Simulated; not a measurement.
# Ba2Ge, r2SCAN with spin-orbit coupling: a self-consistent calculation at fixed positions

Program: an electronic-structure code (development build), plane waves with its own PAW datasets. The cell is a known structure type with other elements put in, at an estimated volume. It was generated, and needn't be a real material.

## Input

Lengths are in Å, energies in eV and positions fractional. Keys for the starting density, mixing and convergence are left out.

```yaml
crystal:
  lattice:
    - [0.0, 3.477992, 3.477992]
    - [3.477992, 0.0, 3.477992]
    - [3.477992, 3.477992, 0.0]
  atoms:
    - { symbol: Ba, position: [0.25, 0.25, 0.25] }
    - { symbol: Ba, position: [0.75, 0.75, 0.75] }
    - { symbol: Ge, position: [0.0, 0.0, 0.0] }
kpoints:
  mp_grid: { grid: [5, 5, 5], shift: [0.0, 0.0, 0.0] }
magnetization:
  noncollinear: true
  spin_orbit: true
scf:
  occupations: { method: fermi_dirac }
hamiltonian:
  pseudopotentials: { kind: paw_fr }
  xc: r2scan
basis:
  ecutwfc: 500
```

## Result

- Free energy: -16201.9676 eV per cell, -5400.6559 eV per atom (its zero depends on the PAW datasets)
- Energy extrapolated to zero smearing: -16201.9501 eV per cell
- Valence electrons: 34
- k-points at the start of the run: 10
- Spin: spinor wavefunctions, with every site's spin moment under 0.01 μB

Electrons near each atom are the smooth valence density's integral over a sphere (radii in Å: Ba 1.40, Ge 1.40). The spheres may overlap, only waves up to 11 Å⁻¹ are summed, and the values aren't ionic charges.

| Atom | Electrons |
|---|---|
| Ba 1 | 7.54 |
| Ba 2 | 7.54 |
| Ge 3 | 13.39 |

Long-wave Fourier components of the smooth valence density, as the integral over the cell of the density times exp(-iG·r), in electrons:

| h k l | d, Å | Re | Im |
|---|---|---|---|
| 0 0 1 | 4.016 | 11.5 | 0.00 |
| 0 1 0 | 4.016 | 11.5 | 0.00 |
| 1 0 0 | 4.016 | 11.5 | 0.00 |
| 1 1 1 | 4.016 | 11.5 | 0.00 |
| 0 1 1 | 3.478 | 1.95 | 0.00 |
| 1 0 1 | 3.478 | 1.95 | 0.00 |
| 1 1 0 | 3.478 | 1.95 | 0.00 |
| 1 2 1 | 2.459 | 12.8 | 0.00 |
| 2 1 1 | 2.459 | 12.8 | 0.00 |
| 0 1 -1 | 2.459 | 12.8 | 0.00 |
| 1 0 -1 | 2.459 | 12.8 | 0.00 |
| 1 1 2 | 2.459 | 12.8 | 0.00 |
| 1 -1 0 | 2.459 | 12.8 | 0.00 |
| 0 1 2 | 2.097 | 7.48 | 0.00 |

This state isn't known to be the ground state.
